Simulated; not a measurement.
# La2Fe2Ge6, a composed functional: a self-consistent calculation at fixed positions

Program: an electronic-structure code (development build), plane waves with its own PAW datasets. The cell is strained, with displaced atoms. It was generated, and needn't be a real material.

## Input

Lengths are in Å, energies in eV and positions fractional. Keys for the starting density, mixing and convergence are left out.

```yaml
crystal:
  lattice:
    - [-2.18273, 2.176796, 4.978706]
    - [4.375044, 0.015766, -0.002707]
    - [2.214262, 6.593592, -4.992572]
  atoms:
    - { symbol: La, position: [0.975512, 0.00775, 0.01397] }
    - { symbol: La, position: [0.514577, 0.005831, 0.502321] }
    - { symbol: Fe, position: [0.473422, 0.659717, 0.154737] }
    - { symbol: Fe, position: [0.990501, 0.684704, 0.679076] }
    - { symbol: Ge, position: [0.136928, 0.414708, 0.286313] }
    - { symbol: Ge, position: [0.650335, 0.407259, 0.790012] }
    - { symbol: Ge, position: [0.140472, 0.251958, 0.620624] }
    - { symbol: Ge, position: [0.629705, 0.22568, 0.131826] }
    - { symbol: Ge, position: [0.430995, 0.771984, 0.869622] }
    - { symbol: Ge, position: [0.915198, 0.778884, 0.408705] }
kpoints:
  mp_grid: { grid: [4, 5, 3], shift: [0.5, 0.0, 0.0] }
magnetization:
  spin_polarized: false
scf:
  occupations: { method: fermi_dirac }
  lower_state_search: "off"
hamiltonian:
  pseudopotentials: { kind: paw }
  xc:
    exchange: { pbe: { weight: 1.0, kappa: 1.149, mu: 0.1332 } }
    correlation: { pbe: { weight: 1.0, beta: 0.0777 } }
basis:
  ecutwfc: 420
```

## Result

- Free energy: -46724.6180 eV per cell, -4672.4618 eV per atom (its zero depends on the PAW datasets)
- Energy extrapolated to zero smearing: -46724.5252 eV per cell
- Valence electrons: 138
- k-points at the start of the run: 30
- Spin: not polarised

Electrons near each atom are the smooth valence density's integral over a sphere (radii in Å: La 1.40, Fe 1.40, Ge 1.40). The spheres may overlap, only waves up to 11 Å⁻¹ are summed, and the values aren't ionic charges.

| Atom | Electrons |
|---|---|
| La 1 | 8.27 |
| La 2 | 8.26 |
| Fe 3 | 15.92 |
| Fe 4 | 16.18 |
| Ge 5 | 13.04 |
| Ge 6 | 13.14 |
| Ge 7 | 13.01 |
| Ge 8 | 13.05 |
| Ge 9 | 13.11 |
| Ge 10 | 13.09 |

Long-wave Fourier components of the smooth valence density, as its integral over the cell times exp(-iG·r), in electrons:

| h k l | d, Å | Re | Im |
|---|---|---|---|
| 0 0 1 | 8.036 | -0.42 | 2.23 |
| 1 0 0 | 5.286 | -0.25 | 1.53 |
| 1 0 -1 | 4.981 | -28.9 | 0.55 |
| 0 0 2 | 4.018 | -17.5 | -14.6 |
| 1 0 1 | 4.009 | -30.7 | 13.3 |
| 1 -1 -1 | 4.008 | -27.2 | 14.2 |
| 0 1 0 | 4.004 | -14.2 | 10.8 |
| 0 1 1 | 3.850 | -5.12 | -0.59 |
| 1 -1 0 | 3.831 | -0.33 | 2.84 |
| 1 0 -2 | 3.632 | 3.89 | 2.38 |
| 1 -1 -2 | 3.384 | 4.79 | 2.62 |
| 0 1 -1 | 3.366 | 2.47 | -0.03 |
| 0 1 2 | 3.108 | 13.1 | 4.74 |
| 1 -1 1 | 3.086 | 12.2 | 8.38 |

This state isn't known to be the ground state.
